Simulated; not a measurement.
# F8Ag2Na2, r2SCAN: a self-consistent calculation at fixed positions

Program: an electronic-structure code (development build), plane waves with its own PAW datasets. The cell is strained, with displaced atoms. It was generated, and needn't be a real material.

## Input

Lengths are in Å, energies in eV and positions fractional. Keys for the starting density, mixing and convergence are left out.

```yaml
crystal:
  lattice:
    - [0.014253, 5.465343, 0.001942]
    - [5.606295, 0.014253, 0.208215]
    - [2.611831, 2.737948, -5.271661]
  atoms:
    - { symbol: F, position: [0.789133, 0.294446, 0.744922] }
    - { symbol: F, position: [0.2942, 0.457685, 0.751608] }
    - { symbol: F, position: [0.448851, 0.957001, 0.74261] }
    - { symbol: F, position: [0.950991, 0.797657, 0.755592] }
    - { symbol: F, position: [0.70834, 0.539762, 0.251738] }
    - { symbol: F, position: [0.196169, 0.711101, 0.246405] }
    - { symbol: F, position: [0.058674, 0.208326, 0.249994] }
    - { symbol: F, position: [0.546737, 0.04182, 0.254345] }
    - { symbol: Ag, position: [0.491014, 0.995285, 0.002677] }
    - { symbol: Ag, position: [0.999682, 0.494778, 0.004542] }
    - { symbol: Na, position: [0.249113, 0.250401, 0.49959] }
    - { symbol: Na, position: [0.751156, 0.747758, 0.499947] }
kpoints:
  mp_grid: { grid: [4, 4, 4], shift: [0.0, 0.0, 0.0] }
magnetization:
  spin_polarized: false
scf:
  occupations: { method: tetrahedron }
  lower_state_search: "off"
hamiltonian:
  pseudopotentials: { kind: paw }
  xc: r2scan
basis:
  ecutwfc: 500
```

## Result

- Free energy: -24662.2521 eV per cell, -2055.1877 eV per atom (its zero depends on the PAW datasets)
- Valence electrons: 112
- k-points at the start of the run: 36
- Spin: not polarised

Electrons near each atom are the smooth valence density's integral over a sphere (radii in Å: F 0.96, Ag 1.40, Na 1.40). The spheres may overlap, only waves up to 11 Å⁻¹ are summed, and the values aren't ionic charges.

| Atom | Electrons |
|---|---|
| F 1 | 6.68 |
| F 2 | 6.76 |
| F 3 | 6.72 |
| F 4 | 6.69 |
| F 5 | 6.76 |
| F 6 | 6.71 |
| F 7 | 6.70 |
| F 8 | 6.72 |
| Ag 9 | 18.61 |
| Ag 10 | 18.83 |
| Na 11 | 8.26 |
| Na 12 | 8.26 |

Long-wave Fourier components of the smooth valence density, as the integral over the cell of the density times exp(-iG·r), in electrons:

| h k l | d, Å | Re | Im |
|---|---|---|---|
| 0 0 1 | 5.366 | 16.2 | -0.74 |
| 0 1 0 | 5.119 | 0.10 | -0.12 |
| 1 0 0 | 4.871 | 0.30 | -1.18 |
| 1 0 1 | 4.869 | 0.25 | -1.87 |
| 0 1 1 | 4.817 | -0.31 | 0.64 |
| 1 1 1 | 3.920 | -25.3 | 0.51 |
| 1 -1 0 | 3.900 | -25.4 | -1.13 |
| 1 1 0 | 3.247 | -40.2 | -1.50 |
| 1 -1 1 | 3.234 | -39.6 | 0.69 |
| 0 1 -1 | 3.120 | -0.14 | 0.22 |
| 1 1 2 | 3.089 | -39.2 | -0.97 |
| 1 -1 -1 | 3.080 | -37.7 | -0.50 |
| 1 0 -1 | 2.994 | 0.78 | -0.42 |
| 1 0 2 | 2.992 | -0.32 | -0.33 |

This state isn't known to be the ground state.
